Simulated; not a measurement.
# S4Li2Nb2, BLYP +U with spin-orbit coupling: a self-consistent calculation at fixed positions

Program: an electronic-structure code (development build), plane waves with its own PAW datasets. The cell matches entry 1538423 of the Crystallography Open Database, at 1.023 times its volume per atom.

## Input

Lengths are in Å, energies in eV and positions fractional. Keys for the starting density, mixing and convergence are left out.

```yaml
crystal:
  lattice:
    - [1.678256, 2.906824, 0.0]
    - [-1.678256, 2.906824, 0.0]
    - [0.0, 0.0, 12.998798]
  atoms:
    - { symbol: S, position: [0.3333, 0.3334, 0.128] }
    - { symbol: S, position: [0.6666, 0.6667, 0.628] }
    - { symbol: S, position: [0.3333, 0.3334, 0.372] }
    - { symbol: S, position: [0.6667, 0.6667, 0.872] }
    - { symbol: Li, position: [0.0, 0.0, 0.0] }
    - { symbol: Li, position: [0.0, 0.0, 0.5] }
    - { symbol: Nb, position: [0.0, 0.0, 0.25], spin: 1, spin_axis: [0.0, 0.0, 1.0] }
    - { symbol: Nb, position: [0.0, 0.0, 0.75], spin: 1, spin_axis: [0.0, 0.0, 1.0] }
kpoints:
  mp_grid: { grid: [6, 6, 2], shift: [0.0, 0.0, 0.0] }
magnetization:
  noncollinear: true
  spin_orbit: true
scf:
  occupations: { method: fermi_dirac }
hamiltonian:
  pseudopotentials: { kind: paw_fr }
  xc: blyp
  hubbard:
    projectors: all-electron-ortho-atomic
    sites: [{ species: Nb, l: d, u_eff: 2.01 }]
basis:
  ecutwfc: 420
```

## Result

- Free energy: -13174.4137 eV per cell, -1646.8017 eV per atom (its zero depends on the PAW datasets)
- Energy extrapolated to zero smearing: -13174.4129 eV per cell
- Valence electrons: 56
- k-points at the start of the run: 42
- Spin: spinor wavefunctions, with every site's spin moment under 0.01 μB

Electrons near each atom are the smooth valence density's integral over a sphere (radii in Å: S 1.32, Li 1.40, Nb 1.40). The spheres may overlap, only waves up to 11 Å⁻¹ are summed, and the values aren't ionic charges.

| Atom | Electrons |
|---|---|
| S 1 | 5.58 |
| S 2 | 5.58 |
| S 3 | 5.58 |
| S 4 | 5.58 |
| Li 5 | 2.83 |
| Li 6 | 2.83 |
| Nb 7 | 11.45 |
| Nb 8 | 11.45 |

Eigenvalues of the Hubbard occupation matrices (spin and orbital together):

- Nb 7 4d: 0.34 0.34 0.34 0.34 0.43 0.43 0.45 0.45 0.55 0.55
- Nb 8 4d: 0.34 0.34 0.34 0.34 0.43 0.43 0.45 0.45 0.55 0.55

Long-wave Fourier components of the smooth valence density, as its integral over the cell times exp(-iG·r), in electrons:

| h k l | d, Å | Re | Im |
|---|---|---|---|
| 0 0 2 | 6.499 | -17.8 | 0.00 |
| 0 0 4 | 3.250 | 6.44 | 0.00 |
| 0 1 0 | 2.907 | 11.7 | 0.00 |
| 1 1 0 | 2.907 | 11.7 | 0.00 |
| 1 0 0 | 2.907 | 11.7 | 0.00 |
| 0 1 1 | 2.837 | -6.02 | 0.00 |
| 0 1 -1 | 2.837 | 6.02 | 0.00 |
| 1 1 1 | 2.837 | 6.02 | 0.00 |
| 1 1 -1 | 2.837 | -6.02 | 0.00 |
| 1 0 1 | 2.837 | -6.02 | 0.00 |
| 1 0 -1 | 2.837 | 6.02 | 0.00 |
| 0 1 2 | 2.654 | -8.03 | 0.00 |
| 0 1 -2 | 2.654 | -8.03 | 0.00 |
| 1 1 2 | 2.654 | -8.03 | 0.00 |

This state isn't known to be the ground state.
